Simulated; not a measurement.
# TiO3La, a composed functional: a self-consistent calculation at fixed positions

Program: an electronic-structure code (development build), plane waves with its own PAW datasets. The cell is a known structure type with other elements put in, at an estimated volume. It was generated, and needn't be a real material.

## Input

Lengths are in Å, energies in eV and positions fractional. Keys for the starting density, mixing and convergence are left out.

```yaml
crystal:
  lattice:
    - [3.864572, 0.0, 0.0]
    - [0.0, 3.864572, 0.0]
    - [0.0, 0.0, 3.864572]
  atoms:
    - { symbol: Ti, position: [0.5, 0.5, 0.5] }
    - { symbol: O, position: [0.5, 0.5, 0.0] }
    - { symbol: O, position: [0.0, 0.5, 0.5] }
    - { symbol: O, position: [0.5, 0.0, 0.5] }
    - { symbol: La, position: [0.0, 0.0, 0.0] }
kpoints:
  mp_grid: { grid: [3, 3, 3], shift: [0, 0, 0] }
magnetization:
  spin_polarized: false
scf:
  occupations: { method: fermi_dirac }
hamiltonian:
  pseudopotentials: { kind: paw }
  xc: { exchange: pbesol, correlation: pbesol, exx: { coeff: 0.088 } }
basis:
  ecutwfc: 420
```

## Result

The hybrid ran on the mesh above. Its free energy and density were then corrected to a 5×5×5 mesh, by adding the change that a PBEsol run showed between the two meshes.

- Free energy: -10340.8438 eV per cell, -2068.1688 eV per atom (its zero depends on the PAW datasets)
- Valence electrons: 41
- k-points at the start of the run: 4
- Spin: not polarised

Electrons near each atom are the smooth valence density's integral over a sphere (radii in Å: Ti 1.40, O 0.95, La 1.40). The spheres may overlap, only waves up to 11 Å⁻¹ are summed, and the values aren't ionic charges.

| Atom | Electrons |
|---|---|
| Ti 1 | 12.49 |
| O 2 | 5.77 |
| O 3 | 5.77 |
| O 4 | 5.77 |
| La 5 | 8.16 |

Long-wave Fourier components of the smooth valence density, as the integral over the cell of the density times exp(-iG·r), in electrons:

| h k l | d, Å | Re | Im |
|---|---|---|---|
| 0 0 1 | 3.865 | -8.01 | 0.00 |
| 0 1 0 | 3.865 | -8.01 | 0.00 |
| 1 0 0 | 3.865 | -8.01 | 0.00 |
| 0 1 1 | 2.733 | 5.88 | 0.00 |
| 0 1 -1 | 2.733 | 5.88 | 0.00 |
| 1 0 1 | 2.733 | 5.88 | 0.00 |
| 1 0 -1 | 2.733 | 5.88 | 0.00 |
| 1 1 0 | 2.733 | 5.88 | 0.00 |
| 1 -1 0 | 2.733 | 5.88 | 0.00 |
| 1 1 1 | 2.231 | 7.07 | 0.00 |
| 1 1 -1 | 2.231 | 7.07 | 0.00 |
| 1 -1 1 | 2.231 | 7.07 | 0.00 |
| 1 -1 -1 | 2.231 | 7.07 | 0.00 |
| 0 0 2 | 1.932 | 14.4 | 0.00 |

This state isn't known to be the ground state.
